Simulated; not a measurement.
# Bi2K6, PBE: a self-consistent calculation at fixed positions

Program: an electronic-structure code (development build), plane waves with its own PAW datasets. The cell is a known structure type with other elements put in, at an estimated volume. It was generated, and needn't be a real material.

## Input

Lengths are in Å, energies in eV and positions fractional. Keys for the starting density, mixing and convergence are left out.

```yaml
crystal:
  lattice:
    - [6.104382, 0.0, 0.0]
    - [-3.052191, 5.286554, 0.0]
    - [0.0, 0.0, 10.783183]
  atoms:
    - { symbol: Bi, position: [0.3333, 0.6667, 0.25] }
    - { symbol: Bi, position: [0.6666, 0.3333, 0.75] }
    - { symbol: K, position: [0.0, 0.0, 0.25] }
    - { symbol: K, position: [0.0, 0.0, 0.75] }
    - { symbol: K, position: [0.3333, 0.6667, 0.583] }
    - { symbol: K, position: [0.6666, 0.3333, 0.083] }
    - { symbol: K, position: [0.3333, 0.6667, 0.917] }
    - { symbol: K, position: [0.6667, 0.3334, 0.417] }
kpoints:
  mp_grid: { grid: [4, 4, 2], shift: [0.0, 0.0, 0.0] }
magnetization:
  spin_polarized: false
scf:
  occupations: { method: cold, width: 0.0177 }
  lower_state_search: "off"
hamiltonian:
  pseudopotentials: { kind: paw }
  xc: pbe
basis:
  ecutwfc: 420
```

## Result

- Free energy: -34022.8197 eV per cell, -4252.8525 eV per atom (its zero depends on the PAW datasets)
- Energy extrapolated to zero smearing: -34022.8197 eV per cell
- Valence electrons: 84
- k-points at the start of the run: 20
- Spin: not polarised

Electrons near each atom are the smooth valence density's integral over a sphere (radii in Å: Bi 1.40, K 1.40). The spheres may overlap, only waves up to 11 Å⁻¹ are summed, and the values aren't ionic charges.

| Atom | Electrons |
|---|---|
| Bi 1 | 12.90 |
| Bi 2 | 12.90 |
| K 3 | 7.85 |
| K 4 | 7.85 |
| K 5 | 7.83 |
| K 6 | 7.83 |
| K 7 | 7.83 |
| K 8 | 7.83 |

Long-wave Fourier components of the smooth valence density, as its integral over the cell times exp(-iG·r), in electrons:

| h k l | d, Å | Re | Im |
|---|---|---|---|
| 0 0 2 | 5.392 | -24.7 | 0.00 |
| 0 1 0 | 5.287 | -12.3 | 0.00 |
| 1 0 0 | 5.287 | -12.3 | -0.01 |
| 1 -1 0 | 5.287 | -12.3 | -0.01 |
| 0 1 1 | 4.747 | 8.35 | 0.00 |
| 0 1 -1 | 4.747 | -8.35 | 0.00 |
| 1 0 1 | 4.747 | -8.35 | -0.01 |
| 1 0 -1 | 4.747 | 8.34 | 0.00 |
| 1 -1 1 | 4.747 | 8.35 | 0.00 |
| 1 -1 -1 | 4.747 | -8.35 | 0.00 |
| 0 1 2 | 3.775 | -8.29 | 0.00 |
| 0 1 -2 | 3.775 | -8.28 | 0.00 |
| 1 0 2 | 3.775 | -8.28 | 0.00 |
| 1 0 -2 | 3.775 | -8.28 | 0.00 |

This state isn't known to be the ground state.
